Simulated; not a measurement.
# TeCu2Na2O5, PBE: a self-consistent calculation at fixed positions

Program: an electronic-structure code (development build), plane waves with its own PAW datasets. The cell is a crystal's, with a point defect. It was generated, and needn't be a real material.

## Input

Lengths are in Å, energies in eV and positions fractional. Keys for the starting density, mixing and convergence are left out.

```yaml
crystal:
  lattice:
    - [2.747082, 4.254844, -0.129497]
    - [2.884683, -4.345349, 0.018123]
    - [2.465596, 0.054576, -5.41265]
  atoms:
    - { symbol: Te, position: [0.989198, 0.986548, 0.9771] }
    - { symbol: Cu, position: [0.660745, 0.339216, 0.995684] }
    - { symbol: Cu, position: [0.327875, 0.648003, 0.011819] }
    - { symbol: Na, position: [0.159669, 0.803967, 0.506565] }
    - { symbol: Na, position: [0.827246, 0.217341, 0.491009] }
    - { symbol: O, position: [0.375857, 0.044711, 0.788581] }
    - { symbol: O, position: [0.981805, 0.655989, 0.185867] }
    - { symbol: O, position: [0.628003, 0.962315, 0.227517] }
    - { symbol: O, position: [0.035099, 0.368519, 0.773235] }
    - { symbol: O, position: [0.238123, 0.242187, 0.181892] }
kpoints:
  mp_grid: { grid: [4, 4, 4], shift: [0.0, 0.0, 0.0] }
magnetization:
  spin_polarized: false
scf:
  occupations: { method: fermi_dirac }
  lower_state_search: "off"
hamiltonian:
  pseudopotentials: { kind: paw }
  xc: pbe
basis:
  ecutwfc: 420
```

## Result

- Free energy: -26036.0240 eV per cell, -2603.6024 eV per atom (its zero depends on the PAW datasets)
- Energy extrapolated to zero smearing: -26035.9231 eV per cell
- Valence electrons: 102
- k-points at the start of the run: 36
- Spin: not polarised

Electrons near each atom are the smooth valence density's integral over a sphere (radii in Å: Te 1.40, Cu 1.40, Na 1.40, O 0.95). The spheres may overlap, only waves up to 11 Å⁻¹ are summed, and the values aren't ionic charges.

| Atom | Electrons |
|---|---|
| Te 1 | 14.99 |
| Cu 2 | 18.84 |
| Cu 3 | 19.00 |
| Na 4 | 8.48 |
| Na 5 | 8.53 |
| O 6 | 5.76 |
| O 7 | 5.81 |
| O 8 | 5.67 |
| O 9 | 5.70 |
| O 10 | 5.64 |

Long-wave Fourier components of the smooth valence density, as its integral over the cell times exp(-iG·r), in electrons:

| h k l | d, Å | Re | Im |
|---|---|---|---|
| 0 0 1 | 5.360 | 38.7 | -3.88 |
| 0 1 0 | 4.456 | 1.18 | -5.02 |
| 1 -1 0 | 4.296 | -17.9 | -1.26 |
| 1 0 0 | 4.288 | 6.05 | -5.12 |
| 0 1 1 | 4.270 | -4.37 | 0.28 |
| 1 0 1 | 4.233 | -7.47 | -0.56 |
| 1 -1 1 | 3.412 | 8.69 | -3.24 |
| 1 -1 -1 | 3.296 | 4.21 | 2.09 |
| 0 1 -1 | 2.943 | -15.8 | -1.27 |
| 1 0 -1 | 2.857 | -13.5 | -3.47 |
| 1 1 1 | 2.813 | 28.0 | 7.71 |
| 1 0 2 | 2.808 | -5.09 | 3.96 |
| 0 1 2 | 2.785 | -3.11 | 7.95 |
| 0 0 2 | 2.680 | 30.7 | -2.68 |

This state isn't known to be the ground state.
